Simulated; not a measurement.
# HF2Na, PBE: a self-consistent calculation at fixed positions

Program: an electronic-structure code (development build), plane waves with its own PAW datasets. The cell is disordered. It was generated, and needn't be a real material.

## Input

Lengths are in Å, energies in eV and positions fractional. Keys for the starting density, mixing and convergence are left out.

```yaml
crystal:
  lattice:
    - [3.642058, -0.300069, 0.042486]
    - [0.589548, 3.825722, -0.167972]
    - [0.886302, 0.151637, 3.413873]
  atoms:
    - { symbol: H, position: [0.278424, 0.67964, 0.45764] }
    - { symbol: F, position: [0.992424, 0.621518, 0.206826] }
    - { symbol: F, position: [0.044191, 0.060003, 0.232637] }
    - { symbol: Na, position: [0.615733, 0.334443, 0.826672] }
kpoints:
  mp_grid: { grid: [5, 5, 5], shift: [0.5, 0.0, 0.0] }
magnetization:
  spin_polarized: false
scf:
  occupations: { method: fermi_dirac }
  lower_state_search: "off"
hamiltonian:
  pseudopotentials: { kind: paw }
  xc: pbe
basis:
  ecutwfc: 420
```

## Result

- Free energy: -3115.5744 eV per cell, -778.8936 eV per atom (its zero depends on the PAW datasets)
- Energy extrapolated to zero smearing: -3115.5420 eV per cell
- Valence electrons: 24
- k-points at the start of the run: 63
- Spin: not polarised

Electrons near each atom are the smooth valence density's integral over a sphere (radii in Å: H 0.66, F 0.96, Na 1.40). The spheres may overlap, only waves up to 11 Å⁻¹ are summed, and the values aren't ionic charges.

| Atom | Electrons |
|---|---|
| H 1 | 0.43 |
| F 2 | 6.59 |
| F 3 | 6.62 |
| Na 4 | 8.23 |

Long-wave Fourier components of the smooth valence density, as its integral over the cell times exp(-iG·r), in electrons:

| h k l | d, Å | Re | Im |
|---|---|---|---|
| 0 1 0 | 3.864 | -2.67 | -3.82 |
| 1 0 0 | 3.524 | 6.13 | 2.75 |
| 0 0 1 | 3.410 | 4.84 | -5.30 |
| 1 0 1 | 2.841 | -5.36 | -12.0 |
| 1 1 0 | 2.688 | 6.69 | 2.23 |
| 0 1 1 | 2.584 | 4.55 | -6.07 |
| 0 1 -1 | 2.530 | -7.93 | 1.70 |
| 1 -1 0 | 2.527 | -0.03 | -8.79 |
| 1 1 1 | 2.367 | 0.19 | 5.93 |
| 1 -1 1 | 2.218 | 1.89 | -5.95 |
| 1 0 -1 | 2.187 | 4.07 | 13.9 |
| 0 2 0 | 1.932 | 0.32 | -2.20 |
| 1 1 -1 | 1.924 | 2.93 | -3.00 |
| 1 -1 -1 | 1.883 | -2.86 | -1.12 |

This state isn't known to be the ground state.
